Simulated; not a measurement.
# Li3Mn2Si2O8, PBE +U: a self-consistent calculation at fixed positions

Program: an electronic-structure code (development build), plane waves with its own PAW datasets. The cell is a crystal's, with a point defect. It was generated, and needn't be a real material.

## Input

Lengths are in Å, energies in eV and positions fractional. Keys for the starting density, mixing and convergence are left out.

```yaml
crystal:
  lattice:
    - [6.23274, -0.001262, 0.000597]
    - [-0.001073, 5.296922, -0.003768]
    - [0.00047, -0.003487, 4.906608]
  atoms:
    - { symbol: Li, position: [0.753111, 0.844218, 0.993657] }
    - { symbol: Li, position: [0.256006, 0.842081, 0.996752] }
    - { symbol: Li, position: [0.254935, 0.169995, 0.494338] }
    - { symbol: Mn, position: [0.487867, 0.341588, 0.989451], spin: 4.5 }
    - { symbol: Mn, position: [0.986659, 0.662506, 0.490451], spin: 4.5 }
    - { symbol: Si, position: [0.002584, 0.325974, 0.975731] }
    - { symbol: Si, position: [0.500213, 0.688415, 0.472202] }
    - { symbol: O, position: [0.503933, 0.686815, 0.147098] }
    - { symbol: O, position: [0.996392, 0.3193, 0.666901] }
    - { symbol: O, position: [0.499831, 0.38559, 0.585246] }
    - { symbol: O, position: [0.000633, 0.622166, 0.087069] }
    - { symbol: O, position: [0.796983, 0.182147, 0.080721] }
    - { symbol: O, position: [0.727685, 0.818159, 0.598812] }
    - { symbol: O, position: [0.215866, 0.169736, 0.103649] }
    - { symbol: O, position: [0.28828, 0.818822, 0.588633] }
kpoints:
  mp_grid: { grid: [3, 4, 4], shift: [0.0, 0.5, 0.0] }
magnetization:
  spin_polarized: true
scf:
  occupations: { method: cold, width: 0.0238 }
hamiltonian:
  pseudopotentials: { kind: paw }
  xc: pbe
  hubbard:
    sites: [{ species: Mn, l: d, u_eff: 5.75 }]
    projectors: all-electron-ortho-atomic
basis:
  ecutwfc: 420
```

## Result

- Free energy: -14231.5080 eV per cell, -948.7672 eV per atom (its zero depends on the PAW datasets)
- Energy extrapolated to zero smearing: -14231.5078 eV per cell
- Valence electrons: 95
- k-points at the start of the run: 24
- Spin: collinear
- Total spin moment of the cell: about 9.0 μB

Electrons near each atom are the smooth valence density's integral over a sphere (radii in Å: Li 1.40, Mn 1.40, Si 1.40, O 0.95). The spheres may overlap, only waves up to 11 Å⁻¹ are summed, and the values aren't ionic charges. The spin moments are the program's own, from other spheres that don't overlap.

| Atom | Electrons | Spin moment, μB |
|---|---|---|
| Li 1 | 3.90 | 0.00 |
| Li 2 | 3.91 | 0.00 |
| Li 3 | 3.77 | 0.00 |
| Mn 4 | 14.38 | 3.94 |
| Mn 5 | 14.54 | 3.78 |
| Si 6 | 7.79 | 0.01 |
| Si 7 | 7.10 | 0.01 |
| O 8 | 5.92 | 0.01 |
| O 9 | 5.90 | -0.07 |
| O 10 | 5.77 | -0.09 |
| O 11 | 5.84 | -0.03 |
| O 12 | 5.83 | -0.11 |
| O 13 | 5.80 | -0.08 |
| O 14 | 5.85 | 0.00 |
| O 15 | 5.87 | -0.01 |

Long-wave Fourier components of the smooth valence density, as its integral over the cell times exp(-iG·r), in electrons:

| h k l | d, Å | Re | Im |
|---|---|---|---|
| 1 0 0 | 6.233 | 0.60 | -2.16 |
| 0 1 0 | 5.297 | -15.0 | 2.53 |
| 0 0 1 | 4.907 | 2.90 | 0.52 |
| 1 -1 0 | 4.037 | 3.87 | -11.5 |
| 1 1 0 | 4.035 | -3.04 | 8.59 |
| 1 0 1 | 3.856 | -13.8 | 0.51 |
| 1 0 -1 | 3.855 | -11.8 | 0.75 |
| 0 1 -1 | 3.602 | -1.46 | -19.9 |
| 0 1 1 | 3.597 | 3.90 | -21.0 |
| 1 -1 1 | 3.119 | 5.36 | 2.31 |
| 1 1 -1 | 3.118 | 10.5 | 0.44 |
| 2 0 0 | 3.116 | 18.7 | 5.18 |
| 1 -1 -1 | 3.116 | 6.74 | 3.16 |
| 1 1 1 | 3.115 | 9.25 | 1.06 |

This state isn't known to be the ground state.
